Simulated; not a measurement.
# O2ZrRh, LDA: a self-consistent calculation at fixed positions

Program: an electronic-structure code (development build), plane waves with its own PAW datasets. The cell is a known structure type with other elements put in, at an estimated volume. It was generated, and needn't be a real material.

## Input

Lengths are in Å, energies in eV and positions fractional. Keys for the starting density, mixing and convergence are left out.

```yaml
crystal:
  lattice:
    - [0.0, 2.817308, 0.0]
    - [2.77298, -1.408654, 0.0]
    - [-0.561245, 1.408654, -5.235899]
  atoms:
    - { symbol: O, position: [0.278, 0.761, 0.205] }
    - { symbol: O, position: [0.722, 0.239, 0.795] }
    - { symbol: Zr, position: [0.5, 0.5, 0.5] }
    - { symbol: Rh, position: [0.0, 0.0, 0.0] }
kpoints:
  mp_grid: { grid: [7, 6, 4], shift: [0.5, 0.0, 0.0] }
magnetization:
  spin_polarized: false
scf:
  occupations: { method: fermi_dirac }
  lower_state_search: "off"
hamiltonian:
  pseudopotentials: { kind: paw }
  xc: lda
basis:
  ecutwfc: 420
```

## Result

- Free energy: -11465.4017 eV per cell, -2866.3504 eV per atom (its zero depends on the PAW datasets)
- Energy extrapolated to zero smearing: -11465.3483 eV per cell
- Valence electrons: 41
- k-points at the start of the run: 86
- Spin: not polarised

Electrons near each atom are the smooth valence density's integral over a sphere (radii in Å: O 0.95, Zr 1.40, Rh 1.40). The spheres may overlap, only waves up to 11 Å⁻¹ are summed, and the values aren't ionic charges.

| Atom | Electrons |
|---|---|
| O 1 | 5.83 |
| O 2 | 5.83 |
| Zr 3 | 10.43 |
| Rh 4 | 17.25 |

Long-wave Fourier components of the smooth valence density, as its integral over the cell times exp(-iG·r), in electrons:

| h k l | d, Å | Re | Im |
|---|---|---|---|
| 0 0 1 | 5.236 | 8.14 | 0.00 |
| 0 1 0 | 2.757 | 5.09 | 0.00 |
| 0 0 2 | 2.618 | 7.82 | 0.00 |
| 0 1 -1 | 2.554 | 6.73 | 0.00 |
| 1 0 0 | 2.467 | 3.11 | 0.00 |
| 1 -1 1 | 2.467 | 3.11 | 0.00 |
| 1 0 1 | 2.413 | 5.67 | 0.00 |
| 1 -1 0 | 2.413 | 5.66 | 0.00 |
| 0 1 1 | 2.339 | 19.4 | 0.00 |
| 1 0 -1 | 2.086 | 16.3 | 0.00 |
| 1 -1 2 | 2.086 | 16.3 | 0.00 |
| 0 1 -2 | 2.008 | 0.04 | 0.00 |
| 1 0 2 | 1.992 | 1.30 | 0.00 |
| 1 -1 -1 | 1.992 | 1.30 | 0.00 |

This state isn't known to be the ground state.
